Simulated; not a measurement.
# Cu3N, LDA +U: a self-consistent calculation at fixed positions

Program: an electronic-structure code (development build), plane waves with its own PAW datasets. The cell matches entry 1010167 of the Crystallography Open Database, at 1.041 times its volume per atom.

## Input

Lengths are in Å, energies in eV and positions fractional. Keys for the starting density, mixing and convergence are left out.

```yaml
crystal:
  lattice:
    - [3.85867732, 0.0, 0.0]
    - [0.0, 3.85867732, 0.0]
    - [0.0, 0.0, 3.85867732]
  atoms:
    - { symbol: Cu, position: [0.5, 0.0, 0.0], spin: 1.0 }
    - { symbol: Cu, position: [0.0, 0.5, 0.0], spin: 1.0 }
    - { symbol: Cu, position: [0.0, 0.0, 0.5], spin: 1.0 }
    - { symbol: "N", position: [0.0, 0.0, 0.0], spin: 0.0 }
kpoints:
  mp_grid: { grid: [5, 5, 5], shift: [0.5, 0.5, 0.5] }
magnetization:
  spin_polarized: true
scf:
  occupations: { method: fermi_dirac, width: 0.0166 }
  lower_state_search: "off"
hamiltonian:
  pseudopotentials: { kind: paw }
  xc: lda
  hubbard:
    projectors: all-electron-ortho-atomic
    sites: [{ species: Cu, l: d, u: 4.86, j: 0.7 }]
basis:
  ecutwfc: 420
```

## Result

- Free energy: -20038.1674 eV per cell, -5009.5419 eV per atom (its zero depends on the PAW datasets)
- Energy extrapolated to zero smearing: -20038.1674 eV per cell
- Valence electrons: 62
- k-points at the start of the run: 10
- Spin: collinear, with every site's spin moment under 0.01 μB

Electrons near each atom are the smooth valence density's integral over a sphere (radii in Å: Cu 1.40, N 1.02). The spheres may overlap, only waves up to 11 Å⁻¹ are summed, and the values aren't ionic charges.

| Atom | Electrons |
|---|---|
| Cu 1 | 18.96 |
| Cu 2 | 18.96 |
| Cu 3 | 18.96 |
| N 4 | 4.96 |

Long-wave Fourier components of the smooth valence density, as its integral over the cell times exp(-iG·r), in electrons:

| h k l | d, Å | Re | Im |
|---|---|---|---|
| 0 0 1 | 3.859 | 19.9 | 0.00 |
| 0 1 0 | 3.859 | 19.9 | 0.00 |
| 1 0 0 | 3.859 | 19.9 | 0.00 |
| 0 1 1 | 2.728 | -10.8 | 0.00 |
| 0 1 -1 | 2.728 | -10.8 | 0.00 |
| 1 0 1 | 2.728 | -10.8 | 0.00 |
| 1 0 -1 | 2.728 | -10.8 | 0.00 |
| 1 1 0 | 2.728 | -10.8 | 0.00 |
| 1 -1 0 | 2.728 | -10.8 | 0.00 |
| 1 1 1 | 2.228 | -34.7 | 0.00 |
| 1 1 -1 | 2.228 | -34.7 | 0.00 |
| 1 -1 1 | 2.228 | -34.7 | 0.00 |
| 1 -1 -1 | 2.228 | -34.7 | 0.00 |
| 0 0 2 | 1.929 | 35.1 | 0.00 |

This state isn't known to be the ground state.
